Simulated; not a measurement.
# Tl3Se3As, PBE with spin-orbit coupling: a self-consistent calculation at fixed positions

Program: an electronic-structure code (development build), plane waves with its own PAW datasets. The cell is strained, with displaced atoms. It was generated, and needn't be a real material.

## Input

Lengths are in Å, energies in eV and positions fractional. Keys for the starting density, mixing and convergence are left out.

```yaml
crystal:
  lattice:
    - [5.121514, 2.952545, 2.456214]
    - [-4.98767, 2.745188, 2.426732]
    - [-0.112655, -5.647709, 2.381186]
  atoms:
    - { symbol: Tl, position: [0.184864, 0.174045, 0.571925] }
    - { symbol: Tl, position: [0.598087, 0.176038, 0.220903] }
    - { symbol: Tl, position: [0.188538, 0.6305, 0.238092] }
    - { symbol: Se, position: [0.678748, 0.676749, 0.036635] }
    - { symbol: Se, position: [0.038684, 0.659258, 0.708196] }
    - { symbol: Se, position: [0.635589, 0.066539, 0.621646] }
    - { symbol: As, position: [0.740559, 0.735226, 0.727709] }
kpoints:
  mp_grid: { grid: [3, 3, 4], shift: [0.5, 0.5, 0.0] }
magnetization:
  noncollinear: true
  spin_orbit: true
scf:
  occupations: { method: fermi_dirac }
hamiltonian:
  pseudopotentials: { kind: paw_fr }
  xc: pbe
basis:
  ecutwfc: 420
```

## Result

- Free energy: -55703.4865 eV per cell, -7957.6409 eV per atom (its zero depends on the PAW datasets)
- Energy extrapolated to zero smearing: -55703.4487 eV per cell
- Valence electrons: 102
- k-points at the start of the run: 19
- Spin: spinor wavefunctions, with every site's spin moment under 0.01 μB

Electrons near each atom are the smooth valence density's integral over a sphere (radii in Å: Tl 1.40, Se 1.40, As 1.40). The spheres may overlap, only waves up to 11 Å⁻¹ are summed, and the values aren't ionic charges.

| Atom | Electrons |
|---|---|
| Tl 1 | 11.15 |
| Tl 2 | 11.23 |
| Tl 3 | 11.20 |
| Se 4 | 15.14 |
| Se 5 | 15.17 |
| Se 6 | 14.98 |
| As 7 | 14.55 |

Long-wave Fourier components of the smooth valence density, as the integral over the cell of the density times exp(-iG·r), in electrons:

| h k l | d, Å | Re | Im |
|---|---|---|---|
| 1 0 0 | 5.646 | -3.01 | 19.8 |
| 0 1 0 | 5.536 | 0.12 | 20.7 |
| 0 0 1 | 5.482 | -8.63 | 16.8 |
| 1 -1 0 | 5.051 | -4.39 | -6.11 |
| 1 0 -1 | 5.028 | 5.78 | -0.90 |
| 0 1 -1 | 4.853 | -2.15 | 11.8 |
| 1 -1 -1 | 3.758 | 6.89 | -12.5 |
| 1 1 -1 | 3.687 | 4.27 | 9.87 |
| 1 -1 1 | 3.673 | 15.5 | 8.93 |
| 1 1 0 | 3.356 | -25.3 | 19.9 |
| 0 1 1 | 3.346 | -26.3 | 19.6 |
| 1 0 1 | 3.338 | -17.0 | 20.4 |
| 2 -1 0 | 3.036 | -2.25 | 3.56 |
| 2 0 -1 | 3.035 | -5.03 | 3.35 |

This state isn't known to be the ground state.
